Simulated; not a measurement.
# Os8Zr4, PBE: a self-consistent calculation at fixed positions

Program: an electronic-structure code (development build), plane waves with its own PAW datasets. The cell is strained, with displaced atoms. It was generated, and needn't be a real material.

## Input

Lengths are in Å, energies in eV and positions fractional. Keys for the starting density, mixing and convergence are left out.

```yaml
crystal:
  lattice:
    - [5.275644, 0.01127, -0.095451]
    - [-2.628062, 4.56885, 0.281839]
    - [-0.156835, 0.444177, 8.640744]
  atoms:
    - { symbol: Os, position: [0.804594, 0.650482, 0.25025] }
    - { symbol: Os, position: [0.199834, 0.868383, 0.740379] }
    - { symbol: Os, position: [0.319944, 0.17716, 0.254462] }
    - { symbol: Os, position: [0.18469, 0.336834, 0.765637] }
    - { symbol: Os, position: [0.834479, 0.177795, 0.226457] }
    - { symbol: Os, position: [0.694566, 0.838778, 0.756294] }
    - { symbol: Zr, position: [0.338861, 0.682464, 0.044433] }
    - { symbol: Zr, position: [0.669819, 0.339553, 0.567705] }
    - { symbol: Zr, position: [0.363988, 0.660256, 0.461563] }
    - { symbol: Zr, position: [0.65764, 0.288765, 0.943184] }
    - { symbol: Os, position: [0.002062, 0.96701, 0.003727] }
    - { symbol: Os, position: [0.046973, 0.047048, 0.490763] }
kpoints:
  mp_grid: { grid: [4, 4, 2], shift: [0.0, 0.0, 0.5] }
magnetization:
  spin_polarized: false
scf:
  occupations: { method: fermi_dirac }
  lower_state_search: "off"
hamiltonian:
  pseudopotentials: { kind: paw }
  xc: pbe
basis:
  ecutwfc: 420
```

## Result

- Free energy: -107813.8761 eV per cell, -8984.4897 eV per atom (its zero depends on the PAW datasets)
- Energy extrapolated to zero smearing: -107813.6721 eV per cell
- Valence electrons: 176
- k-points at the start of the run: 16
- Spin: not polarised

Electrons near each atom are the smooth valence density's integral over a sphere (radii in Å: Os 1.40, Zr 1.40). The spheres may overlap, only waves up to 11 Å⁻¹ are summed, and the values aren't ionic charges.

| Atom | Electrons |
|---|---|
| Os 1 | 15.05 |
| Os 2 | 15.13 |
| Os 3 | 15.15 |
| Os 4 | 15.08 |
| Os 5 | 15.04 |
| Os 6 | 15.06 |
| Zr 7 | 10.10 |
| Zr 8 | 10.04 |
| Zr 9 | 10.03 |
| Zr 10 | 10.12 |
| Os 11 | 15.17 |
| Os 12 | 15.10 |

Long-wave Fourier components of the smooth valence density, as its integral over the cell times exp(-iG·r), in electrons:

| h k l | d, Å | Re | Im |
|---|---|---|---|
| 0 0 1 | 8.602 | 3.11 | 1.55 |
| 1 0 0 | 4.578 | 14.8 | -3.17 |
| 0 1 0 | 4.556 | 21.3 | -4.76 |
| 1 -1 0 | 4.550 | 23.7 | -1.62 |
| 0 0 2 | 4.301 | -21.2 | -1.48 |
| 0 1 1 | 4.209 | -7.91 | 6.12 |
| 1 -1 -1 | 4.167 | 5.32 | 2.90 |
| 1 0 1 | 4.075 | 14.4 | 2.10 |
| 1 0 -1 | 4.009 | -10.3 | 6.39 |
| 1 -1 1 | 3.891 | -12.5 | -1.02 |
| 0 1 -1 | 3.866 | 13.6 | -0.45 |
| 0 1 2 | 3.301 | 1.44 | 2.30 |
| 1 -1 -2 | 3.263 | -2.41 | -3.94 |
| 1 0 2 | 3.166 | 3.57 | -4.67 |

This state isn't known to be the ground state.
